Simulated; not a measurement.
# Li2Hg2, a composed functional: a self-consistent calculation at fixed positions

Program: an electronic-structure code (development build), plane waves with its own PAW datasets. The cell is strained, with displaced atoms. It was generated, and needn't be a real material.

## Input

Lengths are in Å, energies in eV and positions fractional. Keys for the starting density, mixing and convergence are left out.

```yaml
crystal:
  lattice:
    - [3.199398, -0.081574, -3.301529]
    - [0.0331, 3.30833, 0.114674]
    - [3.216117, 0.147774, 3.318249]
  atoms:
    - { symbol: Li, position: [0.014691, 0.03982, 0.012452] }
    - { symbol: Li, position: [0.521159, 0.982218, 0.525094] }
    - { symbol: Hg, position: [0.004771, 0.507232, 0.474823] }
    - { symbol: Hg, position: [0.487619, 0.422962, 0.963548] }
kpoints:
  mp_grid: { grid: [4, 5, 4], shift: [0.5, 0.5, 0.0] }
magnetization:
  spin_polarized: false
scf:
  occupations: { method: methfessel_paxton, width: 0.2312 }
  lower_state_search: "off"
hamiltonian:
  pseudopotentials: { kind: paw }
  xc: { exchange: b88, correlation: pbe }
basis:
  ecutwfc: 420
```

## Result

- Free energy: -28122.2351 eV per cell, -7030.5588 eV per atom (its zero depends on the PAW datasets)
- Energy extrapolated to zero smearing: -28122.2340 eV per cell
- Valence electrons: 46
- k-points at the start of the run: 40
- Spin: not polarised

Electrons near each atom are the smooth valence density's integral over a sphere (radii in Å: Li 1.40, Hg 1.40). The spheres may overlap, only waves up to 11 Å⁻¹ are summed, and the values aren't ionic charges.

| Atom | Electrons |
|---|---|
| Li 1 | 2.88 |
| Li 2 | 2.84 |
| Hg 3 | 18.63 |
| Hg 4 | 18.65 |

Long-wave Fourier components of the smooth valence density, as its integral over the cell times exp(-iG·r), in electrons:

| h k l | d, Å | Re | Im |
|---|---|---|---|
| 0 0 1 | 4.612 | -0.20 | 1.30 |
| 1 0 0 | 4.593 | 0.05 | -1.65 |
| 1 0 -1 | 3.304 | -22.6 | 4.59 |
| 0 1 0 | 3.302 | -21.5 | -5.95 |
| 1 0 1 | 3.207 | -21.9 | -6.60 |
| 0 1 1 | 2.768 | 2.69 | -6.80 |
| 1 -1 0 | 2.725 | -0.90 | -4.02 |
| 1 1 0 | 2.639 | -1.78 | 6.19 |
| 0 1 -1 | 2.608 | 0.16 | -5.74 |
| 1 -1 -1 | 2.421 | 21.2 | -7.15 |
| 1 1 1 | 2.324 | 19.2 | 6.65 |
| 0 0 2 | 2.306 | 20.6 | 6.40 |
| 2 0 0 | 2.297 | 21.8 | 0.19 |
| 1 -1 1 | 2.278 | 21.4 | -0.53 |

This state isn't known to be the ground state.
